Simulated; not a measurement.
# Si2O4, a composed functional: a self-consistent calculation at fixed positions

Program: an electronic-structure code (development build), plane waves with its own PAW datasets. The cell matches entry 9001276 of the Crystallography Open Database, at 1.046 times its volume per atom.

## Input

Lengths are in Å, energies in eV and positions fractional. Keys for the starting density, mixing and convergence are left out.

```yaml
crystal:
  lattice:
    - [4.24263406, 0.0, 0.0]
    - [0.0, 4.24263406, 0.0]
    - [0.0, 0.0, 2.70771014]
  atoms:
    - { symbol: Si, position: [0.0, 0.0, 0.0] }
    - { symbol: Si, position: [0.5, 0.5, 0.5] }
    - { symbol: O, position: [0.3067, 0.3067, 0.0] }
    - { symbol: O, position: [0.1933, 0.8067, 0.5] }
    - { symbol: O, position: [0.6933, 0.6933, 0.0] }
    - { symbol: O, position: [0.8067, 0.1933, 0.5] }
kpoints:
  mp_grid: { grid: [4, 4, 7], shift: [0.5, 0.5, 0.5] }
magnetization:
  spin_polarized: false
scf:
  occupations: { method: fermi_dirac }
  lower_state_search: "off"
hamiltonian:
  pseudopotentials: { kind: paw }
  xc: { exchange: { b88: 0.53, rpbe: 0.47 }, correlation: vwn5 }
basis:
  ecutwfc: 420
```

## Result

- Free energy: -3618.3247 eV per cell, -603.0541 eV per atom (its zero depends on the PAW datasets)
- Energy extrapolated to zero smearing: -3618.3247 eV per cell
- Valence electrons: 32
- k-points at the start of the run: 12
- Spin: not polarised

Electrons near each atom are the smooth valence density's integral over a sphere (radii in Å: Si 1.40, O 0.95). The spheres may overlap, only waves up to 11 Å⁻¹ are summed, and the values aren't ionic charges.

| Atom | Electrons |
|---|---|
| Si 1 | 6.04 |
| Si 2 | 6.04 |
| O 3 | 6.00 |
| O 4 | 6.00 |
| O 5 | 6.00 |
| O 6 | 6.00 |

Long-wave Fourier components of the smooth valence density, as its integral over the cell times exp(-iG·r), in electrons:

| h k l | d, Å | Re | Im |
|---|---|---|---|
| 1 1 0 | 3.000 | 3.93 | 0.00 |
| 1 -1 0 | 3.000 | 3.93 | 0.00 |
| 0 1 1 | 2.283 | -4.56 | 0.00 |
| 0 1 -1 | 2.283 | -4.56 | 0.00 |
| 1 0 1 | 2.283 | -4.56 | 0.00 |
| 1 0 -1 | 2.283 | -4.56 | 0.00 |
| 0 2 0 | 2.121 | -9.72 | 0.00 |
| 2 0 0 | 2.121 | -9.72 | 0.00 |
| 1 1 1 | 2.010 | -11.1 | 0.00 |
| 1 1 -1 | 2.010 | -11.1 | 0.00 |
| 1 -1 1 | 2.010 | 11.1 | 0.00 |
| 1 -1 -1 | 2.010 | 11.1 | 0.00 |
| 1 2 0 | 1.897 | 7.17 | 0.00 |
| 1 -2 0 | 1.897 | -7.17 | 0.00 |

This state isn't known to be the ground state.
